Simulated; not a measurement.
# S2Pd4, r2SCAN: a self-consistent calculation at fixed positions

Program: an electronic-structure code (development build), plane waves with its own PAW datasets. The cell is a known structure type with other elements put in, at an estimated volume. It was generated, and needn't be a real material.

## Input

Lengths are in Å, energies in eV and positions fractional. Keys for the starting density, mixing and convergence are left out.

```yaml
crystal:
  lattice:
    - [4.076711, 0.0, 0.0]
    - [-2.038356, 3.530537, 0.0]
    - [0.0, 0.0, 5.355006]
  atoms:
    - { symbol: S, position: [0.3333, 0.6667, 0.25] }
    - { symbol: S, position: [0.6666, 0.3333, 0.75] }
    - { symbol: Pd, position: [0.0, 0.0, 0.0] }
    - { symbol: Pd, position: [0.0, 0.0, 0.5] }
    - { symbol: Pd, position: [0.3333, 0.6667, 0.75] }
    - { symbol: Pd, position: [0.6666, 0.3333, 0.25] }
kpoints:
  mp_grid: { grid: [5, 5, 4], shift: [0.0, 0.0, 0.5] }
magnetization:
  spin_polarized: false
scf:
  occupations: { method: cold, width: 0.1471 }
  lower_state_search: "off"
hamiltonian:
  pseudopotentials: { kind: paw }
  xc: r2scan
basis:
  ecutwfc: 500
```

## Result

- Free energy: -29753.3187 eV per cell, -4958.8865 eV per atom (its zero depends on the PAW datasets)
- Energy extrapolated to zero smearing: -29753.3149 eV per cell
- Valence electrons: 84
- k-points at the start of the run: 18
- Spin: not polarised

Electrons near each atom are the smooth valence density's integral over a sphere (radii in Å: S 1.32, Pd 1.40). The spheres may overlap, only waves up to 11 Å⁻¹ are summed, and the values aren't ionic charges.

| Atom | Electrons |
|---|---|
| S 1 | 5.66 |
| S 2 | 5.66 |
| Pd 3 | 17.59 |
| Pd 4 | 17.59 |
| Pd 5 | 17.76 |
| Pd 6 | 17.76 |

Long-wave Fourier components of the smooth valence density, as its integral over the cell times exp(-iG·r), in electrons:

| h k l | d, Å | Re | Im |
|---|---|---|---|
| 0 1 0 | 3.530 | 9.87 | 0.00 |
| 1 -1 0 | 3.530 | 9.86 | -0.01 |
| 1 0 0 | 3.530 | 9.86 | -0.01 |
| 0 1 1 | 2.948 | -15.6 | 0.00 |
| 0 1 -1 | 2.948 | 15.6 | 0.00 |
| 1 -1 1 | 2.948 | -15.6 | 0.00 |
| 1 -1 -1 | 2.948 | 15.6 | 0.00 |
| 1 0 1 | 2.948 | 15.6 | 0.00 |
| 1 0 -1 | 2.948 | -15.6 | 0.00 |
| 0 0 2 | 2.678 | -3.93 | 0.00 |
| 0 1 2 | 2.133 | 25.5 | 0.00 |
| 0 1 -2 | 2.133 | 25.5 | 0.00 |
| 1 0 2 | 2.133 | 25.6 | 0.00 |
| 1 0 -2 | 2.133 | 25.6 | 0.00 |

This state isn't known to be the ground state.
